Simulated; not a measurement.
# Pt2Si2Tm, a composed functional: a self-consistent calculation at fixed positions

Program: an electronic-structure code (development build), plane waves with its own PAW datasets. The cell matches entry 1538202 of the Crystallography Open Database, at 0.982 times its volume per atom.

## Input

Lengths are in Å, energies in eV and positions fractional. Keys for the starting density, mixing and convergence are left out.

```yaml
crystal:
  lattice:
    - [0.0, 4.09524, 0.0]
    - [4.09524, 0.0, 0.0]
    - [2.04762, 2.04762, -4.900519]
  atoms:
    - { symbol: Pt, position: [0.75, 0.25, 0.5] }
    - { symbol: Pt, position: [0.25, 0.75, 0.5] }
    - { symbol: Si, position: [0.37, 0.37, 0.26] }
    - { symbol: Si, position: [0.63, 0.63, 0.74] }
    - { symbol: Tm, position: [0.0, 0.0, 0.0] }
kpoints:
  mp_grid: { grid: [3, 3, 2], shift: [0, 0, 0] }
magnetization:
  spin_polarized: false
scf:
  occupations: { method: fermi_dirac }
hamiltonian:
  pseudopotentials: { kind: paw }
  xc:
    exchange: pbe
    correlation: pbe
    exx: { coeff: 0.207, omega: 0.146 }
basis:
  ecutwfc: 420
```

## Result

The hybrid ran on the mesh above. Its free energy and density were then corrected to a 5×5×4 mesh, by adding the change that a PBE run showed between the two meshes.

- Free energy: -39235.9685 eV per cell, -7847.1937 eV per atom (its zero depends on the PAW datasets)
- Valence electrons: 67
- k-points at the start of the run: 8
- Spin: not polarised

Electrons near each atom are the smooth valence density's integral over a sphere (radii in Å: Pt 1.40, Si 1.40, Tm 1.40). The spheres may overlap, only waves up to 11 Å⁻¹ are summed, and the values aren't ionic charges.

| Atom | Electrons |
|---|---|
| Pt 1 | 17.48 |
| Pt 2 | 17.48 |
| Si 3 | 4.08 |
| Si 4 | 4.08 |
| Tm 5 | 20.79 |

Long-wave Fourier components of the smooth valence density, as its integral over the cell times exp(-iG·r), in electrons:

| h k l | d, Å | Re | Im |
|---|---|---|---|
| 0 0 1 | 4.901 | -10.3 | 0.00 |
| 0 1 0 | 3.779 | 15.2 | 0.00 |
| 0 1 1 | 3.779 | 15.2 | 0.00 |
| 1 0 0 | 3.779 | 15.2 | 0.00 |
| 1 0 1 | 3.779 | 15.2 | 0.00 |
| 1 1 1 | 2.896 | -3.83 | 0.00 |
| 1 -1 0 | 2.896 | -3.81 | 0.00 |
| 0 1 2 | 2.554 | 15.1 | 0.00 |
| 0 1 -1 | 2.554 | 15.1 | 0.00 |
| 1 0 2 | 2.554 | 15.1 | 0.00 |
| 1 0 -1 | 2.554 | 15.1 | 0.00 |
| 1 1 0 | 2.493 | 31.6 | 0.00 |
| 1 1 2 | 2.493 | 31.6 | 0.00 |
| 1 -1 1 | 2.493 | 31.6 | 0.00 |

A later search on this cell and these settings reached a lower state, so the state above isn't the ground state.
